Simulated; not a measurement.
# KY2Fe, a composed functional: a self-consistent calculation at fixed positions

Program: an electronic-structure code (development build), plane waves with its own PAW datasets. The cell is a known structure type with other elements put in, at an estimated volume. It was generated, and needn't be a real material.

## Input

Lengths are in Å, energies in eV and positions fractional. Keys for the starting density, mixing and convergence are left out.

```yaml
crystal:
  lattice:
    - [3.63064, 0.0, 0.0]
    - [-1.81532, 3.14424, 0.0]
    - [-1.81532, 1.04808, 7.112906]
  atoms:
    - { symbol: K, position: [0.0, 0.0, 0.0] }
    - { symbol: "Y", position: [0.2241, 0.7759, 0.6723] }
    - { symbol: "Y", position: [0.7759, 0.2241, 0.3277] }
    - { symbol: Fe, position: [0.5, 0.5, 0.5] }
kpoints:
  mp_grid: { grid: [4, 4, 2], shift: [0, 0, 0] }
magnetization:
  spin_polarized: false
scf:
  occupations: { method: fermi_dirac }
hamiltonian:
  pseudopotentials: { kind: paw }
  xc: { preset: r2scan0, exx: 0.178 }
basis:
  ecutwfc: 500
```

## Result

The hybrid ran on the mesh above. Its free energy and density were then corrected to a 6×6×3 mesh, by adding the change that an r2SCAN run showed between the two meshes.

- Free energy: -13739.5267 eV per cell, -3434.8817 eV per atom (its zero depends on the PAW datasets)
- Valence electrons: 47
- k-points at the start of the run: 14
- Spin: not polarised

Electrons near each atom are the smooth valence density's integral over a sphere (radii in Å: K 1.40, Y 1.40, Fe 1.40). The spheres may overlap, only waves up to 11 Å⁻¹ are summed, and the values aren't ionic charges.

| Atom | Electrons |
|---|---|
| K 1 | 8.05 |
| Y 2 | 9.39 |
| Y 3 | 9.39 |
| Fe 4 | 16.58 |

Long-wave Fourier components of the smooth valence density, as its integral over the cell times exp(-iG·r), in electrons:

| h k l | d, Å | Re | Im |
|---|---|---|---|
| 0 0 1 | 7.113 | -16.2 | 0.00 |
| 0 0 2 | 3.557 | 11.3 | 0.00 |
| 0 1 0 | 3.111 | -5.05 | 0.00 |
| 1 0 0 | 3.111 | -5.05 | 0.00 |
| 1 -1 -1 | 3.111 | -5.07 | 0.00 |
| 0 1 1 | 3.016 | 6.64 | 0.00 |
| 1 0 -1 | 3.016 | 6.64 | 0.00 |
| 1 -1 0 | 3.016 | 6.70 | 0.00 |
| 0 1 -1 | 2.709 | 22.6 | 0.00 |
| 1 0 1 | 2.709 | 22.6 | 0.00 |
| 1 -1 -2 | 2.709 | 22.6 | 0.00 |
| 0 1 2 | 2.531 | 0.17 | 0.00 |
| 1 0 -2 | 2.531 | 0.17 | 0.00 |
| 1 -1 1 | 2.531 | 0.14 | 0.00 |

This state isn't known to be the ground state.
